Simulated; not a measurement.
# Sr2Zr2O6, PBE: a self-consistent calculation at fixed positions

Program: an electronic-structure code (development build), plane waves with its own PAW datasets. The cell is strained, with displaced atoms. It was generated, and needn't be a real material.

## Input

Lengths are in Å, energies in eV and positions fractional. Keys for the starting density, mixing and convergence are left out.

```yaml
crystal:
  lattice:
    - [8.465548, 0.006169, 0.013244]
    - [0.003085, 4.188687, -0.016037]
    - [0.006622, -0.016037, 4.233939]
  atoms:
    - { symbol: Sr, position: [0.992823, 0.021197, 0.997746] }
    - { symbol: Sr, position: [0.505877, 0.986225, 0.002077] }
    - { symbol: Zr, position: [0.243207, 0.510609, 0.514873] }
    - { symbol: Zr, position: [0.743339, 0.501697, 0.486804] }
    - { symbol: O, position: [0.239761, 0.513288, 0.001948] }
    - { symbol: O, position: [0.752276, 0.495021, 0.015381] }
    - { symbol: O, position: [0.996026, 0.520289, 0.499588] }
    - { symbol: O, position: [0.486511, 0.499958, 0.491929] }
    - { symbol: O, position: [0.254158, 0.020881, 0.481445] }
    - { symbol: O, position: [0.750577, 0.012873, 0.492024] }
kpoints:
  mp_grid: { grid: [2, 4, 4], shift: [0.0, 0.0, 0.0] }
magnetization:
  spin_polarized: false
scf:
  occupations: { method: fermi_dirac }
  lower_state_search: "off"
hamiltonian:
  pseudopotentials: { kind: paw }
  xc: pbe
basis:
  ecutwfc: 420
```

## Result

- Free energy: -18877.9451 eV per cell, -1887.7945 eV per atom (its zero depends on the PAW datasets)
- Energy extrapolated to zero smearing: -18877.9451 eV per cell
- Valence electrons: 80
- k-points at the start of the run: 20
- Spin: not polarised

Electrons near each atom are the smooth valence density's integral over a sphere (radii in Å: Sr 1.40, Zr 1.40, O 0.95). The spheres may overlap, only waves up to 11 Å⁻¹ are summed, and the values aren't ionic charges.

| Atom | Electrons |
|---|---|
| Sr 1 | 7.94 |
| Sr 2 | 7.93 |
| Zr 3 | 10.45 |
| Zr 4 | 10.39 |
| O 5 | 5.70 |
| O 6 | 5.71 |
| O 7 | 5.70 |
| O 8 | 5.70 |
| O 9 | 5.70 |
| O 10 | 5.72 |

Long-wave Fourier components of the smooth valence density, as its integral over the cell times exp(-iG·r), in electrons:

| h k l | d, Å | Re | Im |
|---|---|---|---|
| 1 0 0 | 8.466 | 0.37 | 0.32 |
| 0 0 1 | 4.234 | -13.8 | -1.69 |
| 2 0 0 | 4.233 | -13.9 | -0.28 |
| 0 1 0 | 4.189 | -13.9 | 0.13 |
| 1 0 1 | 3.791 | 1.88 | 1.20 |
| 1 0 -1 | 3.782 | -0.87 | 0.26 |
| 1 1 0 | 3.756 | 0.20 | 0.21 |
| 1 -1 0 | 3.752 | -1.28 | 1.32 |
| 2 0 1 | 2.998 | 11.8 | 0.30 |
| 0 1 -1 | 2.989 | 11.8 | 0.04 |
| 2 0 -1 | 2.989 | 11.6 | -1.63 |
| 2 1 0 | 2.979 | 11.8 | 1.45 |
| 2 -1 0 | 2.975 | 11.4 | 0.12 |
| 0 1 1 | 2.966 | 11.5 | -0.10 |

This state isn't known to be the ground state.
